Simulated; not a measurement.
# BiS2C, PBE: a self-consistent calculation at fixed positions

Program: an electronic-structure code (development build), plane waves with its own PAW datasets. The cell is a known structure type with other elements put in, then strained and with its atoms displaced. It was generated, and needn't be a real material.

## Input

Lengths are in Å, energies in eV and positions fractional. Keys for the starting density, mixing and convergence are left out.

```yaml
crystal:
  lattice:
    - [3.371131, -0.036479, -0.0246]
    - [-1.717158, 2.985454, 0.001519]
    - [-1.746899, 0.9816, 7.002222]
  atoms:
    - { symbol: Bi, position: [0.204287, 0.915296, 0.523853] }
    - { symbol: S, position: [0.397034, 0.604946, 0.170585] }
    - { symbol: C, position: [0.037409, 0.00374, 0.008827] }
    - { symbol: S, position: [0.639252, 0.423313, 0.873747] }
kpoints:
  mp_grid: { grid: [6, 6, 3], shift: [0.0, 0.0, 0.5] }
magnetization:
  spin_polarized: false
scf:
  occupations: { method: fermi_dirac }
  lower_state_search: "off"
hamiltonian:
  pseudopotentials: { kind: paw }
  xc: pbe
basis:
  ecutwfc: 420
```

## Result

- Free energy: -14446.4485 eV per cell, -3611.6121 eV per atom (its zero depends on the PAW datasets)
- Energy extrapolated to zero smearing: -14446.4114 eV per cell
- Valence electrons: 31
- k-points at the start of the run: 56
- Spin: not polarised

Electrons near each atom are the smooth valence density's integral over a sphere (radii in Å: Bi 1.40, S 1.32, C 1.06). The spheres may overlap, only waves up to 11 Å⁻¹ are summed, and the values aren't ionic charges.

| Atom | Electrons |
|---|---|
| Bi 1 | 12.69 |
| S 2 | 5.21 |
| C 3 | 3.39 |
| S 4 | 5.31 |

Long-wave Fourier components of the smooth valence density, as its integral over the cell times exp(-iG·r), in electrons:

| h k l | d, Å | Re | Im |
|---|---|---|---|
| 0 0 1 | 6.993 | -3.26 | 0.88 |
| 0 0 2 | 3.496 | 9.32 | -2.45 |
| 0 1 0 | 2.941 | 4.59 | 4.18 |
| 1 -1 -1 | 2.933 | -0.28 | 6.93 |
| 1 0 0 | 2.870 | 0.74 | -7.19 |
| 0 1 1 | 2.849 | -5.06 | -2.88 |
| 1 -1 0 | 2.840 | 1.36 | -7.52 |
| 1 0 -1 | 2.810 | -0.49 | 6.27 |
| 0 1 -1 | 2.591 | -6.85 | -4.27 |
| 1 -1 -2 | 2.587 | -1.50 | -7.67 |
| 1 0 1 | 2.523 | -2.59 | 6.66 |
| 0 1 2 | 2.414 | 9.75 | 0.26 |
| 1 -1 1 | 2.407 | 6.72 | 4.62 |
| 1 0 -2 | 2.406 | 7.62 | -4.69 |

This state isn't known to be the ground state.
